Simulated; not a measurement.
# Au4Tm2In2, PBE: a self-consistent calculation at fixed positions

Program: an electronic-structure code (development build), plane waves with its own PAW datasets. The cell is strained, with displaced atoms. It was generated, and needn't be a real material.

## Input

Lengths are in Å, energies in eV and positions fractional. Keys for the starting density, mixing and convergence are left out.

```yaml
crystal:
  lattice:
    - [-3.488071, 6.655374, 3.306183]
    - [3.331986, -0.078336, 3.306771]
    - [3.35373, 3.310557, -0.100081]
  atoms:
    - { symbol: Au, position: [0.129068, 0.34772, 0.259596] }
    - { symbol: Au, position: [0.614577, 0.877469, 0.258814] }
    - { symbol: Au, position: [0.397836, 0.248254, 0.65212] }
    - { symbol: Au, position: [0.880171, 0.70022, 0.74469] }
    - { symbol: Tm, position: [0.236761, 0.766012, 0.559922] }
    - { symbol: Tm, position: [0.751122, 0.218474, 0.549224] }
    - { symbol: In, position: [0.00721, 0.073911, 0.976558] }
    - { symbol: In, position: [0.472485, 0.406175, 0.055266] }
kpoints:
  mp_grid: { grid: [3, 5, 5], shift: [0.0, 0.5, 0.5] }
magnetization:
  spin_polarized: false
scf:
  occupations: { method: fermi_dirac, width: 0.0193 }
hamiltonian:
  pseudopotentials: { kind: paw }
  xc: pbe
basis:
  ecutwfc: 420
```

## Result

- Free energy: -89617.0559 eV per cell, -11202.1320 eV per atom (its zero depends on the PAW datasets)
- Energy extrapolated to zero smearing: -89617.0314 eV per cell
- Valence electrons: 148
- k-points at the start of the run: 38
- Spin: not polarised

Electrons near each atom are the smooth valence density's integral over a sphere (radii in Å: Au 1.40, Tm 1.40, In 1.40). The spheres may overlap, only waves up to 11 Å⁻¹ are summed, and the values aren't ionic charges.

| Atom | Electrons |
|---|---|
| Au 1 | 18.12 |
| Au 2 | 18.00 |
| Au 3 | 18.20 |
| Au 4 | 18.06 |
| Tm 5 | 21.20 |
| Tm 6 | 21.15 |
| In 7 | 11.67 |
| In 8 | 11.88 |

Long-wave Fourier components of the smooth valence density, as the integral over the cell of the density times exp(-iG·r), in electrons:

| h k l | d, Å | Re | Im |
|---|---|---|---|
| 1 0 0 | 7.796 | -0.26 | -2.14 |
| 1 0 1 | 4.057 | 2.26 | 9.50 |
| 0 1 0 | 4.054 | 3.82 | -11.6 |
| 0 1 1 | 4.006 | -10.2 | -1.60 |
| 0 0 1 | 3.933 | -26.5 | 7.82 |
| 1 -1 0 | 3.900 | -2.55 | 4.16 |
| 2 0 0 | 3.898 | -11.9 | -0.92 |
| 1 1 1 | 3.780 | -28.9 | 11.5 |
| 1 -1 -1 | 3.380 | -2.97 | 7.08 |
| 1 1 0 | 3.354 | 1.94 | 18.5 |
| 2 0 1 | 3.337 | -1.62 | -11.7 |
| 1 0 -1 | 3.140 | 7.02 | -4.05 |
| 2 -1 0 | 3.108 | -5.21 | 0.34 |
| 2 1 1 | 3.007 | 2.84 | -8.04 |

This state isn't known to be the ground state. Spin polarisation was switched off, and a magnetic state may lie much lower.
